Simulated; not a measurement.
# Rb2Fe4S6, r2SCAN: a self-consistent calculation at fixed positions

Program: an electronic-structure code (development build), plane waves with its own PAW datasets. The cell is strained, with displaced atoms. It was generated, and needn't be a real material.

## Input

Lengths are in Å, energies in eV and positions fractional. Keys for the starting density, mixing and convergence are left out.

```yaml
crystal:
  lattice:
    - [4.527072, 5.5136, -0.084064]
    - [4.707089, -5.661231, 0.20902]
    - [-0.073793, 0.141942, -5.386289]
  atoms:
    - { symbol: Rb, position: [0.663644, 0.32808, 0.749187] }
    - { symbol: Rb, position: [0.328788, 0.666564, 0.244301] }
    - { symbol: Fe, position: [0.855021, 0.855832, 0.00878] }
    - { symbol: Fe, position: [0.139983, 0.155746, 0.501178] }
    - { symbol: Fe, position: [0.143029, 0.154339, 0.99637] }
    - { symbol: Fe, position: [0.846169, 0.860061, 0.496474] }
    - { symbol: S, position: [0.107675, 0.879059, 0.749218] }
    - { symbol: S, position: [0.881013, 0.11237, 0.249561] }
    - { symbol: S, position: [0.623281, 0.838003, 0.752324] }
    - { symbol: S, position: [0.384987, 0.159891, 0.252746] }
    - { symbol: S, position: [0.83575, 0.624941, 0.262053] }
    - { symbol: S, position: [0.162417, 0.387129, 0.755625] }
kpoints:
  mp_grid: { grid: [3, 3, 4], shift: [0.5, 0.5, 0.5] }
magnetization:
  spin_polarized: false
scf:
  occupations: { method: fermi_dirac }
  lower_state_search: "off"
hamiltonian:
  pseudopotentials: { kind: paw }
  xc: r2scan
basis:
  ecutwfc: 500
```

## Result

- Free energy: -29940.8077 eV per cell, -2495.0673 eV per atom (its zero depends on the PAW datasets)
- Energy extrapolated to zero smearing: -29940.6594 eV per cell
- Valence electrons: 118
- k-points at the start of the run: 18
- Spin: not polarised

Electrons near each atom are the smooth valence density's integral over a sphere (radii in Å: Rb 1.40, Fe 1.40, S 1.32). The spheres may overlap, only waves up to 11 Å⁻¹ are summed, and the values aren't ionic charges.

| Atom | Electrons |
|---|---|
| Rb 1 | 7.45 |
| Rb 2 | 7.45 |
| Fe 3 | 16.20 |
| Fe 4 | 16.10 |
| Fe 5 | 16.02 |
| Fe 6 | 16.35 |
| S 7 | 5.41 |
| S 8 | 5.53 |
| S 9 | 5.50 |
| S 10 | 5.38 |
| S 11 | 5.47 |
| S 12 | 5.45 |

Long-wave Fourier components of the smooth valence density, as the integral over the cell of the density times exp(-iG·r), in electrons:

| h k l | d, Å | Re | Im |
|---|---|---|---|
| 0 1 0 | 7.222 | 33.7 | -1.05 |
| 1 0 0 | 7.006 | 34.4 | 1.20 |
| 1 -1 0 | 5.580 | 54.8 | 3.71 |
| 0 0 1 | 5.379 | -0.02 | -0.69 |
| 1 1 0 | 4.614 | -10.8 | 1.69 |
| 0 1 -1 | 4.430 | -4.94 | 0.92 |
| 1 0 1 | 4.293 | -2.20 | -1.33 |
| 1 0 -1 | 4.240 | 2.65 | -0.87 |
| 0 1 1 | 4.207 | 4.48 | -0.36 |
| 1 -1 1 | 3.977 | 1.98 | -1.25 |
| 1 -1 -1 | 3.776 | -2.11 | -0.14 |
| 0 2 0 | 3.611 | -21.7 | 0.99 |
| 1 1 -1 | 3.548 | -0.41 | 0.05 |
| 2 0 0 | 3.503 | -19.2 | -0.87 |

This state isn't known to be the ground state. Spin polarisation was switched off, and a magnetic state may lie much lower.
